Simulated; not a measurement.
# Ca4W4Mg4, PBE: a self-consistent calculation at fixed positions

Program: an electronic-structure code (development build), plane waves with its own PAW datasets. The cell is a known structure type with other elements put in, then strained and with its atoms displaced. It was generated, and needn't be a real material.

## Input

Lengths are in Å, energies in eV and positions fractional. Keys for the starting density, mixing and convergence are left out.

```yaml
crystal:
  lattice:
    - [7.776088, 0.041842, 0.022715]
    - [0.024798, 4.495181, 0.067066]
    - [0.025313, 0.126102, 8.454225]
  atoms:
    - { symbol: Ca, position: [0.977805, 0.229017, 0.732823] }
    - { symbol: Ca, position: [0.469093, 0.766796, 0.163474] }
    - { symbol: Ca, position: [0.515452, 0.17373, 0.777658] }
    - { symbol: Ca, position: [0.993182, 0.806121, 0.335032] }
    - { symbol: W, position: [0.29122, 0.289001, 0.407928] }
    - { symbol: W, position: [0.219551, 0.741767, 0.862569] }
    - { symbol: W, position: [0.749457, 0.178213, 0.107633] }
    - { symbol: W, position: [0.771881, 0.756866, 0.603973] }
    - { symbol: Mg, position: [0.183543, 0.333585, 0.100525] }
    - { symbol: Mg, position: [0.342457, 0.773728, 0.602356] }
    - { symbol: Mg, position: [0.685914, 0.253809, 0.428836] }
    - { symbol: Mg, position: [0.85529, 0.624657, 0.979846] }
kpoints:
  mp_grid: { grid: [3, 4, 2], shift: [0.0, 0.0, 0.5] }
magnetization:
  spin_polarized: false
scf:
  occupations: { method: fermi_dirac }
  lower_state_search: "off"
hamiltonian:
  pseudopotentials: { kind: paw }
  xc: pbe
basis:
  ecutwfc: 420
```

## Result

- Free energy: -56484.0176 eV per cell, -4707.0015 eV per atom (its zero depends on the PAW datasets)
- Energy extrapolated to zero smearing: -56483.6676 eV per cell
- Valence electrons: 136
- k-points at the start of the run: 12
- Spin: not polarised

Electrons near each atom are the smooth valence density's integral over a sphere (radii in Å: Ca 1.40, W 1.40, Mg 1.40). The spheres may overlap, only waves up to 11 Å⁻¹ are summed, and the values aren't ionic charges.

| Atom | Electrons |
|---|---|
| Ca 1 | 8.59 |
| Ca 2 | 8.52 |
| Ca 3 | 8.53 |
| Ca 4 | 8.54 |
| W 5 | 12.10 |
| W 6 | 12.24 |
| W 7 | 12.24 |
| W 8 | 12.20 |
| Mg 9 | 9.08 |
| Mg 10 | 9.33 |
| Mg 11 | 9.12 |
| Mg 12 | 9.27 |

Long-wave Fourier components of the smooth valence density, as its integral over the cell times exp(-iG·r), in electrons:

| h k l | d, Å | Re | Im |
|---|---|---|---|
| 0 0 1 | 8.451 | -1.01 | 2.11 |
| 1 0 0 | 7.776 | 1.72 | 0.93 |
| 1 0 1 | 5.738 | 9.48 | 1.21 |
| 1 0 -1 | 5.706 | 5.14 | -1.42 |
| 0 1 0 | 4.494 | 0.59 | 0.32 |
| 0 0 2 | 4.226 | 4.41 | -6.75 |
| 0 1 1 | 4.017 | -17.8 | 2.83 |
| 0 1 -1 | 3.920 | 6.41 | -1.91 |
| 1 1 0 | 3.909 | -0.35 | 9.57 |
| 2 0 0 | 3.888 | -24.9 | 10.7 |
| 1 -1 0 | 3.873 | -11.0 | 1.69 |
| 1 0 2 | 3.722 | 13.8 | 13.9 |
| 1 0 -2 | 3.704 | -11.2 | 1.53 |
| 1 1 1 | 3.587 | 5.93 | -2.35 |

This state isn't known to be the ground state.
